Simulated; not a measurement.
# Se6Li4, PBEsol: a self-consistent calculation at fixed positions

Program: an electronic-structure code (development build), plane waves with its own PAW datasets. The cell is a known structure type with other elements put in, at an estimated volume. It was generated, and needn't be a real material.

## Input

Lengths are in Å, energies in eV and positions fractional. Keys for the starting density, mixing and convergence are left out.

```yaml
crystal:
  lattice:
    - [0.0, 6.559783, 0.0]
    - [5.692293, -3.279892, 0.0]
    - [3.685389, 0.0, -6.109351]
  atoms:
    - { symbol: Se, position: [0.75, 0.3334, 0.0] }
    - { symbol: Se, position: [0.5834, 0.3334, 0.5] }
    - { symbol: Se, position: [0.0833, 0.0, 0.0] }
    - { symbol: Se, position: [0.9167, 0.0, 0.5] }
    - { symbol: Se, position: [0.4166, 0.6666, 0.0] }
    - { symbol: Se, position: [0.25, 0.6666, 0.5] }
    - { symbol: Li, position: [0.4583, 0.0832, 0.875] }
    - { symbol: Li, position: [0.6249, 0.0832, 0.375] }
    - { symbol: Li, position: [0.125, 0.4166, 0.875] }
    - { symbol: Li, position: [0.2916, 0.4166, 0.375] }
kpoints:
  mp_grid: { grid: [4, 4, 3], shift: [0.0, 0.0, 0.0] }
magnetization:
  spin_polarized: false
scf:
  occupations: { method: fermi_dirac }
  lower_state_search: "off"
hamiltonian:
  pseudopotentials: { kind: paw }
  xc: pbesol
total_charge: -1
basis:
  ecutwfc: 420
```

## Result

- Free energy: -33351.7815 eV per cell, -3335.1782 eV per atom (its zero depends on the PAW datasets)
- Energy extrapolated to zero smearing: -33351.5648 eV per cell
- Valence electrons: 109
- k-points at the start of the run: 17
- Spin: not polarised

Electrons near each atom are the smooth valence density's integral over a sphere (radii in Å: Se 1.40, Li 1.40). The spheres may overlap, only waves up to 11 Å⁻¹ are summed, and the values aren't ionic charges.

| Atom | Electrons |
|---|---|
| Se 1 | 14.90 |
| Se 2 | 14.90 |
| Se 3 | 14.76 |
| Se 4 | 14.76 |
| Se 5 | 14.90 |
| Se 6 | 14.90 |
| Li 7 | 3.43 |
| Li 8 | 3.43 |
| Li 9 | 3.43 |
| Li 10 | 3.43 |

Long-wave Fourier components of the smooth valence density, as its integral over the cell times exp(-iG·r), in electrons:

| h k l | d, Å | Re | Im |
|---|---|---|---|
| 1 0 0 | 5.442 | -3.08 | -3.02 |
| 1 -1 0 | 5.442 | -3.08 | 3.02 |
| 0 1 0 | 4.874 | -0.11 | -4.75 |
| 1 0 1 | 4.811 | 2.37 | 0.04 |
| 1 -1 -1 | 4.811 | -2.37 | 0.04 |
| 1 0 -1 | 3.583 | -0.01 | -2.08 |
| 1 -1 1 | 3.583 | 0.01 | -2.08 |
| 0 1 2 | 3.538 | 4.12 | 0.02 |
| 1 1 1 | 3.284 | 0.00 | -38.3 |
| 1 -2 -1 | 3.284 | 0.00 | -38.3 |
| 2 -1 0 | 3.280 | 38.3 | 0.00 |
| 1 0 2 | 3.068 | 2.38 | -2.36 |
| 1 -1 -2 | 3.068 | 2.38 | 2.36 |
| 0 0 2 | 3.055 | 65.8 | 7.53 |

This state isn't known to be the ground state.
